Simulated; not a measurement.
# Ba6N4Ge4, a composed functional: a self-consistent calculation at fixed positions

Program: an electronic-structure code (development build), plane waves with its own PAW datasets. The cell is disordered. It was generated, and needn't be a real material.

## Input

Lengths are in Å, energies in eV and positions fractional. Keys for the starting density, mixing and convergence are left out.

```yaml
crystal:
  lattice:
    - [8.429782, 0.814326, -0.09255]
    - [0.057783, 7.215551, 0.04265]
    - [-1.539535, -1.041842, 6.810344]
  atoms:
    - { symbol: Ba, position: [0.945463, 0.900726, 0.35269] }
    - { symbol: Ba, position: [0.715176, 0.419772, 0.187497] }
    - { symbol: "N", position: [0.09464, 0.705117, 0.719207] }
    - { symbol: "N", position: [0.313224, 0.989836, 0.733979] }
    - { symbol: "N", position: [0.42476, 0.398935, 0.8715] }
    - { symbol: "N", position: [0.556839, 0.074589, 0.067138] }
    - { symbol: Ge, position: [0.077298, 0.494264, 0.180841] }
    - { symbol: Ge, position: [0.277652, 0.218311, 0.085006] }
    - { symbol: Ge, position: [0.037489, 0.003546, 0.859219] }
    - { symbol: Ge, position: [0.766352, 0.841634, 0.798782] }
    - { symbol: Ba, position: [0.543321, 0.108548, 0.500843] }
    - { symbol: Ba, position: [0.370999, 0.611338, 0.541554] }
    - { symbol: Ba, position: [0.357458, 0.773849, 0.06185] }
    - { symbol: Ba, position: [0.90262, 0.402588, 0.727666] }
kpoints:
  mp_grid: { grid: [3, 3, 3], shift: [0.0, 0.0, 0.5] }
magnetization:
  spin_polarized: false
scf:
  occupations: { method: cold, width: 0.1625 }
  lower_state_search: "off"
hamiltonian:
  pseudopotentials: { kind: paw }
  xc: { exchange: r2scan, correlation: pbesol }
basis:
  ecutwfc: 500
```

## Result

- Free energy: -54616.5575 eV per cell, -3901.1827 eV per atom (its zero depends on the PAW datasets)
- Energy extrapolated to zero smearing: -54616.5529 eV per cell
- Valence electrons: 136
- k-points at the start of the run: 14
- Spin: not polarised

Electrons near each atom are the smooth valence density's integral over a sphere (radii in Å: Ba 1.40, N 1.02, Ge 1.40). The spheres may overlap, only waves up to 11 Å⁻¹ are summed, and the values aren't ionic charges.

| Atom | Electrons |
|---|---|
| Ba 1 | 7.34 |
| Ba 2 | 7.39 |
| N 3 | 4.49 |
| N 4 | 4.34 |
| N 5 | 4.40 |
| N 6 | 4.39 |
| Ge 7 | 12.92 |
| Ge 8 | 12.61 |
| Ge 9 | 12.80 |
| Ge 10 | 12.66 |
| Ba 11 | 7.38 |
| Ba 12 | 7.39 |
| Ba 13 | 7.43 |
| Ba 14 | 7.41 |

Long-wave Fourier components of the smooth valence density, as its integral over the cell times exp(-iG·r), in electrons:

| h k l | d, Å | Re | Im |
|---|---|---|---|
| 1 0 0 | 8.197 | 10.8 | -11.6 |
| 0 1 0 | 7.122 | 7.62 | 1.61 |
| 0 0 1 | 6.798 | 24.2 | 8.55 |
| 1 0 -1 | 5.950 | 14.1 | -16.1 |
| 1 1 0 | 5.580 | -8.88 | 12.9 |
| 0 1 -1 | 5.250 | 17.7 | -27.6 |
| 1 -1 0 | 5.194 | 4.18 | -4.34 |
| 1 1 -1 | 4.974 | -12.4 | -16.4 |
| 1 0 1 | 4.725 | -3.53 | -6.65 |
| 0 1 1 | 4.641 | -10.5 | 9.35 |
| 1 -1 -1 | 4.245 | 11.8 | -18.3 |
| 2 0 0 | 4.098 | 3.41 | 5.12 |
| 1 -1 1 | 4.019 | 12.3 | 12.8 |
| 2 0 -1 | 3.934 | 3.09 | -3.09 |

This state isn't known to be the ground state.
